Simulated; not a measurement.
# Zr4O4S4, PBE: a self-consistent calculation at fixed positions

Program: an electronic-structure code (development build), plane waves with its own PAW datasets. The cell matches entry 9009070 of the Crystallography Open Database, at 0.973 times its volume per atom.

## Input

Lengths are in Å, energies in eV and positions fractional. Keys for the starting density, mixing and convergence are left out.

```yaml
crystal:
  lattice:
    - [5.643775, 0.0, 0.0]
    - [0.0, 5.643775, 0.0]
    - [0.0, 0.0, 5.643775]
  atoms:
    - { symbol: Zr, position: [0.307, 0.307, 0.307] }
    - { symbol: Zr, position: [0.193, 0.693, 0.807] }
    - { symbol: Zr, position: [0.807, 0.193, 0.693] }
    - { symbol: Zr, position: [0.693, 0.807, 0.193] }
    - { symbol: O, position: [0.928, 0.928, 0.928] }
    - { symbol: O, position: [0.572, 0.072, 0.428] }
    - { symbol: O, position: [0.428, 0.572, 0.072] }
    - { symbol: O, position: [0.072, 0.428, 0.572] }
    - { symbol: S, position: [0.572, 0.572, 0.572] }
    - { symbol: S, position: [0.928, 0.428, 0.072] }
    - { symbol: S, position: [0.072, 0.928, 0.428] }
    - { symbol: S, position: [0.428, 0.072, 0.928] }
kpoints:
  mp_grid: { grid: [3, 3, 3], shift: [0.0, 0.0, 0.0] }
magnetization:
  spin_polarized: false
scf:
  occupations: { method: fermi_dirac }
  lower_state_search: "off"
hamiltonian:
  pseudopotentials: { kind: paw }
  xc: pbe
basis:
  ecutwfc: 420
```

## Result

- Free energy: -22632.6800 eV per cell, -1886.0567 eV per atom (its zero depends on the PAW datasets)
- Energy extrapolated to zero smearing: -22632.6800 eV per cell
- Valence electrons: 96
- k-points at the start of the run: 4
- Spin: not polarised

Electrons near each atom are the smooth valence density's integral over a sphere (radii in Å: Zr 1.40, O 0.95, S 1.32). The spheres may overlap, only waves up to 11 Å⁻¹ are summed, and the values aren't ionic charges.

| Atom | Electrons |
|---|---|
| Zr 1 | 10.19 |
| Zr 2 | 10.19 |
| Zr 3 | 10.19 |
| Zr 4 | 10.19 |
| O 5 | 5.76 |
| O 6 | 5.76 |
| O 7 | 5.76 |
| O 8 | 5.76 |
| S 9 | 5.56 |
| S 10 | 5.56 |
| S 11 | 5.56 |
| S 12 | 5.56 |

Long-wave Fourier components of the smooth valence density, as its integral over the cell times exp(-iG·r), in electrons:

| h k l | d, Å | Re | Im |
|---|---|---|---|
| 0 1 1 | 3.991 | 0.00 | 12.0 |
| 0 1 -1 | 3.991 | 0.00 | 12.0 |
| 1 0 1 | 3.991 | 0.00 | 12.0 |
| 1 0 -1 | 3.991 | 0.00 | -12.0 |
| 1 1 0 | 3.991 | 0.00 | 12.0 |
| 1 -1 0 | 3.991 | 0.00 | 12.0 |
| 1 1 1 | 3.258 | 3.65 | 18.4 |
| 1 1 -1 | 3.258 | 3.65 | -18.4 |
| 1 -1 1 | 3.258 | 3.65 | -18.4 |
| 1 -1 -1 | 3.258 | 3.65 | 18.4 |
| 0 0 2 | 2.822 | 0.35 | 0.00 |
| 0 2 0 | 2.822 | 0.35 | 0.00 |
| 2 0 0 | 2.822 | 0.35 | 0.00 |
| 0 1 2 | 2.524 | 0.00 | 12.2 |

This state isn't known to be the ground state.
